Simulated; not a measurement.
# TmB2Co3, LDA with spin-orbit coupling: a self-consistent calculation at fixed positions

Program: an electronic-structure code (development build), plane waves with its own PAW datasets. The cell is strained, with displaced atoms. It was generated, and needn't be a real material.

## Input

Lengths are in Å, energies in eV and positions fractional. Keys for the starting density, mixing and convergence are left out.

```yaml
crystal:
  lattice:
    - [2.418476, 4.276471, 0.098054]
    - [-2.467888, 4.304999, 0.044391]
    - [0.03246, 0.049746, 3.00258]
  atoms:
    - { symbol: Tm, position: [0.979975, 0.993412, 0.966193], spin: 2, spin_axis: [0.01081, 0.01656, 0.9998] }
    - { symbol: B, position: [0.326481, 0.313429, 0.002639] }
    - { symbol: B, position: [0.691864, 0.696195, 0.951362] }
    - { symbol: Co, position: [0.530166, 0.484109, 0.483117], spin: 3, spin_axis: [0.01081, 0.01656, 0.9998] }
    - { symbol: Co, position: [0.476646, 0.062604, 0.430336], spin: 3, spin_axis: [0.01081, 0.01656, 0.9998] }
    - { symbol: Co, position: [0.001878, 0.480296, 0.467967], spin: 3, spin_axis: [0.01081, 0.01656, 0.9998] }
kpoints:
  mp_grid: { grid: [4, 4, 6], shift: [0.5, 0.0, 0.0] }
magnetization:
  noncollinear: true
  spin_orbit: true
scf:
  occupations: { method: fermi_dirac, width: 0.0229 }
hamiltonian:
  pseudopotentials: { kind: paw_fr }
  xc: lda
basis:
  ecutwfc: 420
```

## Result

- Free energy: -28186.8799 eV per cell, -4697.8133 eV per atom (its zero depends on the PAW datasets)
- Energy extrapolated to zero smearing: -28186.8676 eV per cell
- Valence electrons: 80
- k-points at the start of the run: 96
- Spin: spinor wavefunctions
- Total spin moment of the cell: about (0.1, 0.2, 1.9) μB

Electrons near each atom are the smooth valence density's integral over a sphere (radii in Å: Tm 1.40, B 1.15, Co 1.39). The spheres may overlap, only waves up to 11 Å⁻¹ are summed, and the values aren't ionic charges. The spin moments are the program's own, under a smooth weight round each atom that overlaps its neighbours', so an atom can show some of a neighbour's spin and they needn't add up to the total.

| Atom | Electrons | Spin moment (x, y, z), μB |
|---|---|---|
| Tm 1 | 21.13 | 0.05, 0.13, 1.27 |
| B 2 | 3.64 | 0.00, 0.00, 0.02 |
| B 3 | 2.97 | 0.00, 0.00, 0.01 |
| Co 4 | 17.26 | 0.02, 0.04, 0.39 |
| Co 5 | 17.95 | 0.01, 0.02, 0.15 |
| Co 6 | 17.73 | 0.01, 0.01, 0.14 |

Long-wave Fourier components of the smooth valence density, as the integral over the cell of the density times exp(-iG·r), in electrons:

| h k l | d, Å | Re | Im |
|---|---|---|---|
| 1 1 0 | 4.289 | 1.42 | 4.01 |
| 0 1 0 | 4.267 | 1.67 | -8.05 |
| 1 0 0 | 4.223 | 2.66 | 2.87 |
| 0 0 1 | 3.001 | -18.3 | -5.56 |
| 1 1 1 | 2.498 | 22.4 | 10.6 |
| 1 0 1 | 2.488 | 21.6 | 7.70 |
| 1 2 0 | 2.481 | 5.87 | 12.0 |
| 0 1 -1 | 2.458 | 28.1 | 5.11 |
| 2 1 0 | 2.455 | 4.03 | 4.58 |
| 0 1 1 | 2.451 | 22.7 | 8.68 |
| 1 -1 0 | 2.443 | 5.48 | -6.41 |
| 1 1 -1 | 2.421 | 20.9 | -6.16 |
| 1 0 -1 | 2.406 | 23.4 | -5.21 |
| 2 2 0 | 2.144 | 40.3 | -0.44 |

This state isn't known to be the ground state. An open f shell has many self-consistent states, and a run often ends in a higher one.
